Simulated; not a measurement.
# Pb4Cr2O9, PBE: a self-consistent calculation at fixed positions

Program: an electronic-structure code (development build), plane waves with its own PAW datasets. The cell is a crystal's, with a point defect. It was generated, and needn't be a real material.

## Input

Lengths are in Å, energies in eV and positions fractional. Keys for the starting density, mixing and convergence are left out.

```yaml
crystal:
  lattice:
    - [0.100515, 5.741405, 0.01373]
    - [6.896891, -2.746783, -0.066175]
    - [3.070525, 0.03817, -6.23512]
  atoms:
    - { symbol: Pb, position: [0.991432, 0.024125, 0.771157] }
    - { symbol: Pb, position: [0.984219, 0.955813, 0.261616] }
    - { symbol: Pb, position: [0.350596, 0.676785, 0.115987] }
    - { symbol: Pb, position: [0.650836, 0.272633, 0.894641] }
    - { symbol: Cr, position: [0.318717, 0.642562, 0.657674] }
    - { symbol: Cr, position: [0.651576, 0.343755, 0.35398] }
    - { symbol: O, position: [0.432891, 0.817489, 0.38693] }
    - { symbol: O, position: [0.623266, 0.178242, 0.59655] }
    - { symbol: O, position: [0.800075, 0.621682, 0.256236] }
    - { symbol: O, position: [0.558941, 0.686246, 0.783826] }
    - { symbol: O, position: [0.864697, 0.30218, 0.188882] }
    - { symbol: O, position: [0.425997, 0.30512, 0.222294] }
    - { symbol: O, position: [0.112258, 0.700975, 0.772734] }
    - { symbol: O, position: [0.268495, 0.015526, 0.002526] }
    - { symbol: O, position: [0.726581, 0.010272, 0.987532] }
kpoints:
  mp_grid: { grid: [4, 3, 3], shift: [0.5, 0.0, 0.5] }
magnetization:
  spin_polarized: false
scf:
  occupations: { method: fermi_dirac }
  lower_state_search: "off"
hamiltonian:
  pseudopotentials: { kind: paw }
  xc: pbe
basis:
  ecutwfc: 420
```

## Result

- Free energy: -59483.9603 eV per cell, -3965.5974 eV per atom (its zero depends on the PAW datasets)
- Energy extrapolated to zero smearing: -59483.9149 eV per cell
- Valence electrons: 138
- k-points at the start of the run: 18
- Spin: not polarised

Electrons near each atom are the smooth valence density's integral over a sphere (radii in Å: Pb 1.40, Cr 1.40, O 0.95). The spheres may overlap, only waves up to 11 Å⁻¹ are summed, and the values aren't ionic charges.

| Atom | Electrons |
|---|---|
| Pb 1 | 12.03 |
| Pb 2 | 11.92 |
| Pb 3 | 11.80 |
| Pb 4 | 12.17 |
| Cr 5 | 15.34 |
| Cr 6 | 16.37 |
| O 7 | 5.60 |
| O 8 | 5.77 |
| O 9 | 5.64 |
| O 10 | 5.66 |
| O 11 | 5.55 |
| O 12 | 5.72 |
| O 13 | 5.61 |
| O 14 | 5.67 |
| O 15 | 5.79 |

Long-wave Fourier components of the smooth valence density, as its integral over the cell times exp(-iG·r), in electrons:

| h k l | d, Å | Re | Im |
|---|---|---|---|
| 0 0 1 | 6.209 | 11.6 | -5.57 |
| 0 1 0 | 6.204 | 5.72 | 2.67 |
| 0 1 1 | 5.914 | 1.95 | 2.88 |
| 1 0 0 | 5.277 | -13.7 | 7.56 |
| 1 -1 0 | 5.142 | -11.1 | -2.05 |
| 1 0 1 | 4.451 | 13.0 | 1.20 |
| 1 -1 -1 | 4.394 | 15.9 | 6.89 |
| 1 0 -1 | 3.696 | -5.98 | -1.45 |
| 0 1 -1 | 3.645 | 16.7 | -6.95 |
| 1 -1 1 | 3.634 | -12.3 | -3.30 |
| 1 1 1 | 3.599 | -8.62 | 4.47 |
| 1 -2 -1 | 3.485 | -6.78 | -6.16 |
| 0 1 2 | 3.469 | 21.6 | -1.91 |
| 0 2 1 | 3.467 | 33.1 | -3.56 |

This state isn't known to be the ground state.
